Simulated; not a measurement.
# Ca2Sb2Pt2, HSE06: a self-consistent calculation at fixed positions

Program: an electronic-structure code (development build), plane waves with its own PAW datasets. The cell is a known structure type with other elements put in, then strained and with its atoms displaced. It was generated, and needn't be a real material.

## Input

Lengths are in Å, energies in eV and positions fractional. Keys for the starting density, mixing and convergence are left out.

```yaml
crystal:
  lattice:
    - [4.532117, -0.038009, -0.035655]
    - [-2.298975, 3.86801, 0.004783]
    - [-0.065253, -0.027567, 8.178616]
  atoms:
    - { symbol: Ca, position: [0.98736, 0.986774, 0.002402] }
    - { symbol: Ca, position: [0.969284, 0.981301, 0.506755] }
    - { symbol: Sb, position: [0.335702, 0.699756, 0.728321] }
    - { symbol: Sb, position: [0.64024, 0.303963, 0.269637] }
    - { symbol: Pt, position: [0.323685, 0.654199, 0.227296] }
    - { symbol: Pt, position: [0.663256, 0.339425, 0.761413] }
kpoints:
  mp_grid: { grid: [3, 3, 1], shift: [0, 0, 0] }
magnetization:
  spin_polarized: false
scf:
  occupations: { method: cold, width: 0.0113 }
hamiltonian:
  pseudopotentials: { kind: paw }
  xc: hse06
basis:
  ecutwfc: 420
```

## Result

The hybrid ran on the mesh above. Its free energy and density were then corrected to a 5×5×3 mesh, by adding the change that a PBE run showed between the two meshes.

- Free energy: -41668.7975 eV per cell, -6944.7996 eV per atom (its zero depends on the PAW datasets)
- Valence electrons: 86
- k-points at the start of the run: 5
- Spin: not polarised

Electrons near each atom are the smooth valence density's integral over a sphere (radii in Å: Ca 1.40, Sb 1.40, Pt 1.40). The spheres may overlap, only waves up to 11 Å⁻¹ are summed, and the values aren't ionic charges.

| Atom | Electrons |
|---|---|
| Ca 1 | 8.37 |
| Ca 2 | 8.42 |
| Sb 3 | 13.33 |
| Sb 4 | 13.29 |
| Pt 5 | 17.12 |
| Pt 6 | 17.15 |

Long-wave Fourier components of the smooth valence density, as its integral over the cell times exp(-iG·r), in electrons:

| h k l | d, Å | Re | Im |
|---|---|---|---|
| 0 0 1 | 8.178 | 0.04 | 0.35 |
| 0 0 2 | 4.089 | -33.9 | -2.98 |
| 1 -1 0 | 3.934 | -11.6 | -0.88 |
| 1 0 0 | 3.876 | -11.8 | 0.38 |
| 0 1 0 | 3.849 | -8.04 | 1.14 |
| 1 -1 -1 | 3.560 | -5.60 | 1.10 |
| 1 -1 1 | 3.531 | 6.22 | -0.52 |
| 1 0 -1 | 3.526 | 5.85 | -1.80 |
| 0 1 -1 | 3.492 | -2.43 | -0.40 |
| 1 0 1 | 3.480 | -5.12 | -0.84 |
| 0 1 1 | 3.473 | 1.25 | 1.11 |
| 1 -1 -2 | 2.850 | 22.1 | 1.18 |
| 1 0 -2 | 2.837 | 36.8 | 2.43 |
| 1 -1 2 | 2.821 | 36.6 | 2.26 |

This state isn't known to be the ground state.
